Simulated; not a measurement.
# La2Fe2As2O2, PBE +U: a self-consistent calculation at fixed positions

Program: an electronic-structure code (development build), plane waves with its own PAW datasets. The cell is strained, with displaced atoms. It was generated, and needn't be a real material.

## Input

Lengths are in Å, energies in eV and positions fractional. Keys for the starting density, mixing and convergence are left out.

```yaml
crystal:
  lattice:
    - [3.933907, -0.027392, -0.007456]
    - [-0.027392, 3.908882, -0.003884]
    - [-0.016151, -0.008413, 8.553715]
  atoms:
    - { symbol: La, position: [0.254125, 0.232503, 0.13508] }
    - { symbol: La, position: [0.739139, 0.743422, 0.86178] }
    - { symbol: Fe, position: [0.74059, 0.249997, 0.498457], spin: 4.0 }
    - { symbol: Fe, position: [0.26139, 0.745084, 0.50421], spin: -4.0 }
    - { symbol: As, position: [0.250543, 0.255477, 0.649142] }
    - { symbol: As, position: [0.754427, 0.75099, 0.348429] }
    - { symbol: O, position: [0.756774, 0.25067, 0.00772] }
    - { symbol: O, position: [0.248904, 0.739833, 0.003971] }
kpoints:
  mp_grid: { grid: [5, 5, 2], shift: [0.0, 0.0, 0.0] }
magnetization:
  spin_polarized: true
scf:
  occupations: { method: fermi_dirac }
hamiltonian:
  pseudopotentials: { kind: paw }
  xc: pbe
  hubbard:
    projectors: all-electron-ortho-atomic
    sites: [{ species: Fe, l: d, u_eff: 6.53 }]
basis:
  ecutwfc: 420
```

## Result

- Free energy: -32309.9033 eV per cell, -4038.7379 eV per atom (its zero depends on the PAW datasets)
- Energy extrapolated to zero smearing: -32309.8689 eV per cell
- Valence electrons: 96
- k-points at the start of the run: 26
- Spin: collinear
- Total spin moment of the cell: about 0.0 μB

Electrons near each atom are the smooth valence density's integral over a sphere (radii in Å: La 1.40, Fe 1.40, As 1.40, O 0.95). The spheres may overlap, only waves up to 11 Å⁻¹ are summed, and the values aren't ionic charges. The spin moments are the program's own, from other spheres that don't overlap.

| Atom | Electrons | Spin moment, μB |
|---|---|---|
| La 1 | 8.50 | 0.00 |
| La 2 | 8.40 | 0.00 |
| Fe 3 | 15.94 | 2.71 |
| Fe 4 | 15.94 | -2.70 |
| As 5 | 14.56 | 0.01 |
| As 6 | 14.50 | -0.02 |
| O 7 | 5.79 | 0.00 |
| O 8 | 5.79 | 0.00 |

Long-wave Fourier components of the smooth valence density, as its integral over the cell times exp(-iG·r), in electrons:

| h k l | d, Å | Re | Im |
|---|---|---|---|
| 0 0 1 | 8.554 | -23.0 | -0.19 |
| 0 0 2 | 4.277 | 27.8 | -1.42 |
| 1 0 0 | 3.934 | -1.72 | -0.03 |
| 0 1 0 | 3.909 | -0.66 | 0.00 |
| 1 0 -1 | 3.579 | -9.43 | 0.50 |
| 1 0 1 | 3.569 | 12.2 | -0.47 |
| 0 1 -1 | 3.558 | -9.17 | 1.03 |
| 0 1 1 | 3.552 | 10.0 | -0.90 |
| 1 0 -2 | 2.901 | 25.7 | -0.56 |
| 1 0 2 | 2.890 | -28.2 | -0.27 |
| 0 1 -2 | 2.888 | 25.0 | -0.29 |
| 0 1 2 | 2.882 | -26.0 | -0.59 |
| 0 0 3 | 2.851 | -1.09 | -0.17 |
| 1 -1 0 | 2.792 | -4.19 | 0.60 |

This state isn't known to be the ground state.
